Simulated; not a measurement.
# Ni6Se4Pb4, a composed functional: a self-consistent calculation at fixed positions

Program: an electronic-structure code (development build), plane waves with its own PAW datasets. The cell is a slab in vacuum. It was generated, and needn't be a real material.

## Input

Lengths are in Å, energies in eV and positions fractional. Keys for the starting density, mixing and convergence are left out.

```yaml
crystal:
  lattice:
    - [5.556652, 0.0, 0.0]
    - [-2.705811, 4.993327, 0.0]
    - [0.0, 0.0, 18.744533]
  atoms:
    - { symbol: Ni, position: [0.280798, 0.224328, 0.206966] }
    - { symbol: Ni, position: [0.604877, 0.919492, 0.445067] }
    - { symbol: Ni, position: [0.114953, 0.392335, 0.088967] }
    - { symbol: Ni, position: [0.453628, 0.074801, 0.324445] }
    - { symbol: Ni, position: [0.784454, 0.228059, 0.203989] }
    - { symbol: Ni, position: [0.111687, 0.924552, 0.449191] }
    - { symbol: Se, position: [0.330465, 0.800184, 0.033487] }
    - { symbol: Se, position: [0.659237, 0.490566, 0.274076] }
    - { symbol: Se, position: [0.913866, 0.978525, 0.138336] }
    - { symbol: Se, position: [0.243817, 0.666492, 0.380163] }
    - { symbol: Pb, position: [0.626353, 0.391219, 0.086303] }
    - { symbol: Pb, position: [0.947561, 0.079201, 0.325942] }
    - { symbol: Pb, position: [0.298472, 0.739951, 0.204466] }
    - { symbol: Pb, position: [0.616331, 0.421357, 0.448831] }
kpoints:
  mp_grid: { grid: [4, 4, 1], shift: [0.5, 0.5, 0.0] }
magnetization:
  spin_polarized: false
scf:
  occupations: { method: methfessel_paxton, width: 0.2807 }
  lower_state_search: "off"
hamiltonian:
  pseudopotentials: { kind: paw }
  xc: { exchange: { b88: 0.61, rpw86: 0.39 }, correlation: pbesol }
basis:
  ecutwfc: 420
```

## Result

- Free energy: -105072.7708 eV per cell, -7505.1979 eV per atom (its zero depends on the PAW datasets)
- Energy extrapolated to zero smearing: -105072.7695 eV per cell
- Valence electrons: 228
- k-points at the start of the run: 8
- Spin: not polarised

Electrons near each atom are the smooth valence density's integral over a sphere (radii in Å: Ni 1.38, Se 1.40, Pb 1.40). The spheres may overlap, only waves up to 11 Å⁻¹ are summed, and the values aren't ionic charges.

| Atom | Electrons |
|---|---|
| Ni 1 | 17.90 |
| Ni 2 | 17.56 |
| Ni 3 | 17.76 |
| Ni 4 | 17.87 |
| Ni 5 | 17.89 |
| Ni 6 | 17.40 |
| Se 7 | 14.89 |
| Se 8 | 15.22 |
| Se 9 | 15.29 |
| Se 10 | 15.26 |
| Pb 11 | 11.98 |
| Pb 12 | 12.06 |
| Pb 13 | 11.99 |
| Pb 14 | 11.93 |

Long-wave Fourier components of the smooth valence density, as its integral over the cell times exp(-iG·r), in electrons:

| h k l | d, Å | Re | Im |
|---|---|---|---|
| 0 0 1 | 18.744 | -8.70 | -150 |
| 0 0 2 | 9.372 | -8.91 | -0.22 |
| 0 0 3 | 6.248 | -18.2 | -45.8 |
| 0 1 0 | 4.993 | 23.4 | -14.4 |
| 1 0 0 | 4.886 | -13.6 | -15.0 |
| 1 -1 0 | 4.826 | -18.9 | -1.74 |
| 0 1 1 | 4.825 | -50.6 | -31.9 |
| 0 1 -1 | 4.825 | 0.15 | -4.87 |
| 1 0 1 | 4.728 | 9.45 | -2.42 |
| 1 0 -1 | 4.728 | 20.3 | -16.9 |
| 0 0 4 | 4.686 | -1.15 | 21.4 |
| 1 -1 1 | 4.673 | -5.06 | 27.8 |
| 1 -1 -1 | 4.673 | -1.19 | 11.3 |
| 0 1 2 | 4.407 | -23.8 | 59.0 |

This state isn't known to be the ground state.
